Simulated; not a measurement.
# La2Au2Ta2, PBE: a self-consistent calculation at fixed positions

Program: an electronic-structure code (development build), plane waves with its own PAW datasets. The cell is a known structure type with other elements put in, at an estimated volume. It was generated, and needn't be a real material.

## Input

Lengths are in Å, energies in eV and positions fractional. Keys for the starting density, mixing and convergence are left out.

```yaml
crystal:
  lattice:
    - [4.366439, 0.0, 0.0]
    - [-2.183219, 3.781448, 0.0]
    - [0.0, 0.0, 8.347934]
  atoms:
    - { symbol: La, position: [0.0, 0.0, 0.0] }
    - { symbol: La, position: [0.0, 0.0, 0.5] }
    - { symbol: Au, position: [0.3333, 0.6667, 0.25] }
    - { symbol: Au, position: [0.6666, 0.3333, 0.75] }
    - { symbol: Ta, position: [0.3333, 0.6667, 0.75] }
    - { symbol: Ta, position: [0.6666, 0.3333, 0.25] }
kpoints:
  mp_grid: { grid: [5, 5, 2], shift: [0.0, 0.0, 0.0] }
magnetization:
  spin_polarized: false
scf:
  occupations: { method: gaussian, width: 0.2398 }
  lower_state_search: "off"
hamiltonian:
  pseudopotentials: { kind: paw }
  xc: pbe
basis:
  ecutwfc: 420
```

## Result

- Free energy: -58661.8313 eV per cell, -9776.9719 eV per atom (its zero depends on the PAW datasets)
- Energy extrapolated to zero smearing: -58661.7347 eV per cell
- Valence electrons: 86
- k-points at the start of the run: 18
- Spin: not polarised

Electrons near each atom are the smooth valence density's integral over a sphere (radii in Å: La 1.40, Au 1.40, Ta 1.40). The spheres may overlap, only waves up to 11 Å⁻¹ are summed, and the values aren't ionic charges.

| Atom | Electrons |
|---|---|
| La 1 | 8.32 |
| La 2 | 8.32 |
| Au 3 | 18.27 |
| Au 4 | 18.27 |
| Ta 5 | 11.41 |
| Ta 6 | 11.41 |

Long-wave Fourier components of the smooth valence density, as its integral over the cell times exp(-iG·r), in electrons:

| h k l | d, Å | Re | Im |
|---|---|---|---|
| 0 0 2 | 4.174 | -34.5 | 0.00 |
| 0 1 0 | 3.781 | -10.8 | 0.00 |
| 1 -1 0 | 3.781 | -10.8 | -0.01 |
| 1 0 0 | 3.781 | -10.8 | -0.01 |
| 0 1 1 | 3.445 | 9.44 | 0.00 |
| 0 1 -1 | 3.445 | -9.44 | 0.00 |
| 1 -1 1 | 3.445 | 9.43 | 0.00 |
| 1 -1 -1 | 3.445 | -9.43 | 0.00 |
| 1 0 1 | 3.445 | -9.43 | 0.00 |
| 1 0 -1 | 3.445 | 9.43 | 0.00 |
| 0 1 2 | 2.802 | 23.9 | 0.00 |
| 0 1 -2 | 2.802 | 23.9 | 0.00 |
| 1 0 2 | 2.802 | 23.9 | 0.01 |
| 1 0 -2 | 2.802 | 23.9 | 0.01 |

This state isn't known to be the ground state.
